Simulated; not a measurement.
# Sc4P4O15, r2SCAN: a self-consistent calculation at fixed positions

Program: an electronic-structure code (development build), plane waves with its own PAW datasets. The cell is a crystal's, with a point defect. It was generated, and needn't be a real material.

## Input

Lengths are in Å, energies in eV and positions fractional. Keys for the starting density, mixing and convergence are left out.

```yaml
crystal:
  lattice:
    - [0.036428, 6.311078, 5.620302]
    - [3.185229, -3.203848, 2.885669]
    - [3.246407, 3.252651, -2.899717]
  atoms:
    - { symbol: Sc, position: [0.444559, 0.68977, 0.325482] }
    - { symbol: Sc, position: [0.939977, 0.182715, 0.814453] }
    - { symbol: Sc, position: [0.068669, 0.812404, 0.186188] }
    - { symbol: Sc, position: [0.558186, 0.303903, 0.688331] }
    - { symbol: P, position: [0.305652, 0.078651, 0.956151] }
    - { symbol: P, position: [0.810088, 0.556392, 0.44441] }
    - { symbol: P, position: [0.189378, 0.433433, 0.552654] }
    - { symbol: P, position: [0.684228, 0.925241, 0.066564] }
    - { symbol: O, position: [0.319502, 0.886667, 0.128167] }
    - { symbol: O, position: [0.828177, 0.391015, 0.615611] }
    - { symbol: O, position: [0.098714, 0.173414, 0.456986] }
    - { symbol: O, position: [0.603024, 0.672105, 0.956363] }
    - { symbol: O, position: [0.142199, 0.044701, 0.937502] }
    - { symbol: O, position: [0.642244, 0.563017, 0.441903] }
    - { symbol: O, position: [0.095692, 0.519121, 0.833304] }
    - { symbol: O, position: [0.605145, 0.03246, 0.319626] }
    - { symbol: O, position: [0.679814, 0.127076, 0.88793] }
    - { symbol: O, position: [0.392487, 0.965847, 0.656294] }
    - { symbol: O, position: [0.892708, 0.465745, 0.165523] }
    - { symbol: O, position: [0.349056, 0.425182, 0.567638] }
    - { symbol: O, position: [0.861015, 0.928458, 0.057552] }
    - { symbol: O, position: [0.392242, 0.335043, 0.050497] }
    - { symbol: O, position: [0.908614, 0.834417, 0.535077] }
kpoints:
  mp_grid: { grid: [2, 4, 4], shift: [0.0, 0.0, 0.5] }
magnetization:
  spin_polarized: false
scf:
  occupations: { method: fermi_dirac }
  lower_state_search: "off"
hamiltonian:
  pseudopotentials: { kind: paw }
  xc: r2scan
basis:
  ecutwfc: 500
```

## Result

- Free energy: -20155.3283 eV per cell, -876.3186 eV per atom (its zero depends on the PAW datasets)
- Energy extrapolated to zero smearing: -20155.3283 eV per cell
- Valence electrons: 154
- k-points at the start of the run: 16
- Spin: not polarised

Electrons near each atom are the smooth valence density's integral over a sphere (radii in Å: Sc 1.40, P 1.39, O 0.95). The spheres may overlap, only waves up to 11 Å⁻¹ are summed, and the values aren't ionic charges.

| Atom | Electrons |
|---|---|
| Sc 1 | 9.99 |
| Sc 2 | 10.05 |
| Sc 3 | 9.92 |
| Sc 4 | 9.94 |
| P 5 | 10.14 |
| P 6 | 10.30 |
| P 7 | 9.34 |
| P 8 | 10.56 |
| O 9 | 5.95 |
| O 10 | 6.04 |
| O 11 | 6.04 |
| O 12 | 6.08 |
| O 13 | 6.18 |
| O 14 | 6.13 |
| O 15 | 5.94 |
| O 16 | 6.09 |
| O 17 | 5.91 |
| O 18 | 5.88 |
| O 19 | 5.96 |
| O 20 | 6.18 |
| O 21 | 6.05 |
| O 22 | 6.04 |
| O 23 | 5.93 |

Long-wave Fourier components of the smooth valence density, as its integral over the cell times exp(-iG·r), in electrons:

| h k l | d, Å | Re | Im |
|---|---|---|---|
| 1 0 0 | 8.397 | -1.41 | 4.29 |
| 0 0 1 | 5.186 | 3.33 | 2.65 |
| 0 1 0 | 5.121 | 4.23 | -4.01 |
| 1 0 1 | 4.565 | 3.92 | 0.09 |
| 1 -1 0 | 4.496 | 4.52 | -2.79 |
| 0 1 -1 | 4.307 | -9.74 | 5.82 |
| 1 0 -1 | 4.275 | 10.0 | -4.65 |
| 1 1 0 | 4.258 | 7.33 | -5.58 |
| 2 0 0 | 4.199 | 12.3 | 3.21 |
| 1 -1 1 | 4.020 | -4.49 | -1.94 |
| 1 1 -1 | 3.669 | 4.98 | 3.31 |
| 2 0 1 | 3.387 | -1.52 | -4.53 |
| 2 -1 0 | 3.349 | -0.25 | -5.74 |
| 0 1 1 | 3.216 | 40.7 | -0.86 |

This state isn't known to be the ground state.
